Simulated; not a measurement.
# Ni4Er2, a composed functional: a self-consistent calculation at fixed positions

Program: an electronic-structure code (development build), plane waves with its own PAW datasets. The cell is a known structure type with other elements put in, at an estimated volume. It was generated, and needn't be a real material.

## Input

Lengths are in Å, energies in eV and positions fractional. Keys for the starting density, mixing and convergence are left out.

```yaml
crystal:
  lattice:
    - [0.0, 3.570132, 3.570132]
    - [3.570132, 0.0, 3.570132]
    - [3.570132, 3.570132, 0.0]
  atoms:
    - { symbol: Ni, position: [0.625, 0.625, 0.625] }
    - { symbol: Ni, position: [0.125, 0.625, 0.625] }
    - { symbol: Ni, position: [0.625, 0.625, 0.125] }
    - { symbol: Ni, position: [0.625, 0.125, 0.625] }
    - { symbol: Er, position: [0.0, 0.0, 0.0] }
    - { symbol: Er, position: [0.25, 0.25, 0.25] }
kpoints:
  mp_grid: { grid: [5, 5, 5], shift: [0.0, 0.0, 0.0] }
magnetization:
  spin_polarized: false
scf:
  occupations: { method: fermi_dirac }
  lower_state_search: "off"
hamiltonian:
  pseudopotentials: { kind: paw }
  xc: { exchange: { rpbe: 0.19, slater: 0.81 }, correlation: lyp }
basis:
  ecutwfc: 420
```

## Result

- Free energy: -46719.0248 eV per cell, -7786.5041 eV per atom (its zero depends on the PAW datasets)
- Energy extrapolated to zero smearing: -46718.4017 eV per cell
- Valence electrons: 116
- k-points at the start of the run: 10
- Spin: not polarised

Electrons near each atom are the smooth valence density's integral over a sphere (radii in Å: Ni 1.38, Er 1.40). The spheres may overlap, only waves up to 11 Å⁻¹ are summed, and the values aren't ionic charges.

| Atom | Electrons |
|---|---|
| Ni 1 | 17.78 |
| Ni 2 | 17.78 |
| Ni 3 | 17.78 |
| Ni 4 | 17.78 |
| Er 5 | 20.16 |
| Er 6 | 20.16 |

Long-wave Fourier components of the smooth valence density, as its integral over the cell times exp(-iG·r), in electrons:

| h k l | d, Å | Re | Im |
|---|---|---|---|
| 0 0 1 | 4.122 | -4.55 | 4.55 |
| 0 1 0 | 4.122 | -4.55 | 4.55 |
| 1 0 0 | 4.122 | -4.55 | 4.55 |
| 1 1 1 | 4.122 | -4.55 | -4.55 |
| 0 1 -1 | 2.525 | 25.6 | 0.00 |
| 1 0 -1 | 2.525 | 25.6 | 0.00 |
| 1 1 2 | 2.525 | 25.6 | 0.00 |
| 1 2 1 | 2.525 | 25.6 | 0.00 |
| 1 -1 0 | 2.525 | 25.6 | 0.00 |
| 2 1 1 | 2.525 | 25.6 | 0.00 |
| 0 1 2 | 2.153 | 26.7 | 26.7 |
| 0 2 1 | 2.153 | 26.7 | 26.7 |
| 1 0 2 | 2.153 | 26.7 | 26.7 |
| 1 1 -1 | 2.153 | 26.7 | -26.7 |

This state isn't known to be the ground state.
